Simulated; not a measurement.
# S2Ag2Cu2, r2SCAN with spin-orbit coupling: a self-consistent calculation at fixed positions

Program: an electronic-structure code (development build), plane waves with its own PAW datasets. The cell is strained, with displaced atoms. It was generated, and needn't be a real material.

## Input

Lengths are in Å, energies in eV and positions fractional. Keys for the starting density, mixing and convergence are left out.

```yaml
crystal:
  lattice:
    - [2.069617, 3.279206, 0.088276]
    - [2.155822, -3.331757, -0.011242]
    - [-0.151601, -0.119391, -8.401239]
  atoms:
    - { symbol: S, position: [0.765127, 0.141348, 0.732575] }
    - { symbol: S, position: [0.121546, 0.7911, 0.284652] }
    - { symbol: Ag, position: [0.990809, 0.043308, 0.021463] }
    - { symbol: Ag, position: [0.043404, 0.034926, 0.502515] }
    - { symbol: Cu, position: [0.459953, 0.516686, 0.7632], spin: 1, spin_axis: [-0.01804, -0.01421, -0.99974] }
    - { symbol: Cu, position: [0.52233, 0.445687, 0.25704], spin: 1, spin_axis: [-0.01804, -0.01421, -0.99974] }
kpoints:
  mp_grid: { grid: [5, 5, 2], shift: [0.0, 0.5, 0.0] }
magnetization:
  noncollinear: true
  spin_orbit: true
scf:
  occupations: { method: methfessel_paxton, width: 0.223 }
hamiltonian:
  pseudopotentials: { kind: paw_fr }
  xc: r2scan
basis:
  ecutwfc: 500
```

## Result

- Free energy: -30262.9129 eV per cell, -5043.8188 eV per atom (its zero depends on the PAW datasets)
- Energy extrapolated to zero smearing: -30262.9135 eV per cell
- Valence electrons: 88
- k-points at the start of the run: 50
- Spin: spinor wavefunctions, with every site's spin moment under 0.01 μB

Electrons near each atom are the smooth valence density's integral over a sphere (radii in Å: S 1.32, Ag 1.40, Cu 1.40). The spheres may overlap, only waves up to 11 Å⁻¹ are summed, and the values aren't ionic charges.

| Atom | Electrons |
|---|---|
| S 1 | 5.47 |
| S 2 | 5.67 |
| Ag 3 | 17.92 |
| Ag 4 | 18.27 |
| Cu 5 | 18.56 |
| Cu 6 | 18.62 |

Long-wave Fourier components of the smooth valence density, as the integral over the cell of the density times exp(-iG·r), in electrons:

| h k l | d, Å | Re | Im |
|---|---|---|---|
| 0 0 1 | 8.394 | -1.22 | -2.06 |
| 0 0 2 | 4.197 | -10.2 | 0.44 |
| 0 1 0 | 3.601 | 0.12 | -9.80 |
| 1 0 0 | 3.516 | -0.33 | -3.62 |
| 0 1 -1 | 3.328 | 0.58 | 0.46 |
| 1 -1 0 | 3.304 | 50.2 | 1.36 |
| 1 0 -1 | 3.298 | -1.69 | 7.20 |
| 0 1 1 | 3.291 | -3.17 | -1.84 |
| 1 0 1 | 3.191 | 0.52 | 1.02 |
| 1 -1 -1 | 3.106 | 16.0 | 7.26 |
| 1 -1 1 | 3.043 | -15.2 | 4.45 |
| 0 0 3 | 2.798 | -0.44 | -4.24 |
| 1 0 -2 | 2.759 | 46.8 | 4.48 |
| 0 1 -2 | 2.754 | 49.6 | 4.21 |

This state isn't known to be the ground state.
